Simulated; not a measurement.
# Sr2CaTeO6, a composed functional: a self-consistent calculation at fixed positions

Program: an electronic-structure code (development build), plane waves with its own PAW datasets. The cell is a known structure type with other elements put in, at an estimated volume. It was generated, and needn't be a real material.

## Input

Lengths are in Å, energies in eV and positions fractional. Keys for the starting density, mixing and convergence are left out.

```yaml
crystal:
  lattice:
    - [0.0, 4.044934, 4.044934]
    - [4.044934, 0.0, 4.044934]
    - [4.044934, 4.044934, 0.0]
  atoms:
    - { symbol: Sr, position: [0.25, 0.25, 0.25] }
    - { symbol: Sr, position: [0.75, 0.75, 0.75] }
    - { symbol: Ca, position: [0.0, 0.0, 0.0] }
    - { symbol: Te, position: [0.5, 0.5, 0.5] }
    - { symbol: O, position: [0.731, 0.269, 0.269] }
    - { symbol: O, position: [0.269, 0.731, 0.269] }
    - { symbol: O, position: [0.269, 0.731, 0.731] }
    - { symbol: O, position: [0.731, 0.269, 0.731] }
    - { symbol: O, position: [0.269, 0.269, 0.731] }
    - { symbol: O, position: [0.731, 0.731, 0.269] }
kpoints:
  mp_grid: { grid: [4, 4, 4], shift: [0.0, 0.0, 0.0] }
magnetization:
  spin_polarized: false
scf:
  occupations: { method: fermi_dirac }
  lower_state_search: "off"
hamiltonian:
  pseudopotentials: { kind: paw }
  xc: { exchange: r2scan, correlation: pbesol }
basis:
  ecutwfc: 500
```

## Result

- Free energy: -19383.4098 eV per cell, -1938.3410 eV per atom (its zero depends on the PAW datasets)
- Energy extrapolated to zero smearing: -19383.4098 eV per cell
- Valence electrons: 82
- k-points at the start of the run: 8
- Spin: not polarised

Electrons near each atom are the smooth valence density's integral over a sphere (radii in Å: Sr 1.40, Ca 1.40, Te 1.40, O 0.95). The spheres may overlap, only waves up to 11 Å⁻¹ are summed, and the values aren't ionic charges.

| Atom | Electrons |
|---|---|
| Sr 1 | 7.97 |
| Sr 2 | 7.97 |
| Ca 3 | 9.02 |
| Te 4 | 15.99 |
| O 5 | 5.86 |
| O 6 | 5.86 |
| O 7 | 5.86 |
| O 8 | 5.86 |
| O 9 | 5.86 |
| O 10 | 5.86 |

Long-wave Fourier components of the smooth valence density, as the integral over the cell of the density times exp(-iG·r), in electrons:

| h k l | d, Å | Re | Im |
|---|---|---|---|
| 0 0 1 | 4.671 | -8.43 | 0.00 |
| 0 1 0 | 4.671 | -8.43 | 0.00 |
| 1 0 0 | 4.671 | -8.43 | 0.00 |
| 1 1 1 | 4.671 | -8.43 | 0.00 |
| 0 1 1 | 4.045 | 16.7 | 0.00 |
| 1 0 1 | 4.045 | 16.7 | 0.00 |
| 1 1 0 | 4.045 | 16.7 | 0.00 |
| 1 2 1 | 2.860 | 14.5 | 0.00 |
| 2 1 1 | 2.860 | 14.5 | 0.00 |
| 0 1 -1 | 2.860 | 14.5 | 0.00 |
| 1 0 -1 | 2.860 | 14.5 | 0.00 |
| 1 1 2 | 2.860 | 14.5 | 0.00 |
| 1 -1 0 | 2.860 | 14.5 | 0.00 |
| 0 1 2 | 2.439 | -2.02 | 0.00 |

This state isn't known to be the ground state.
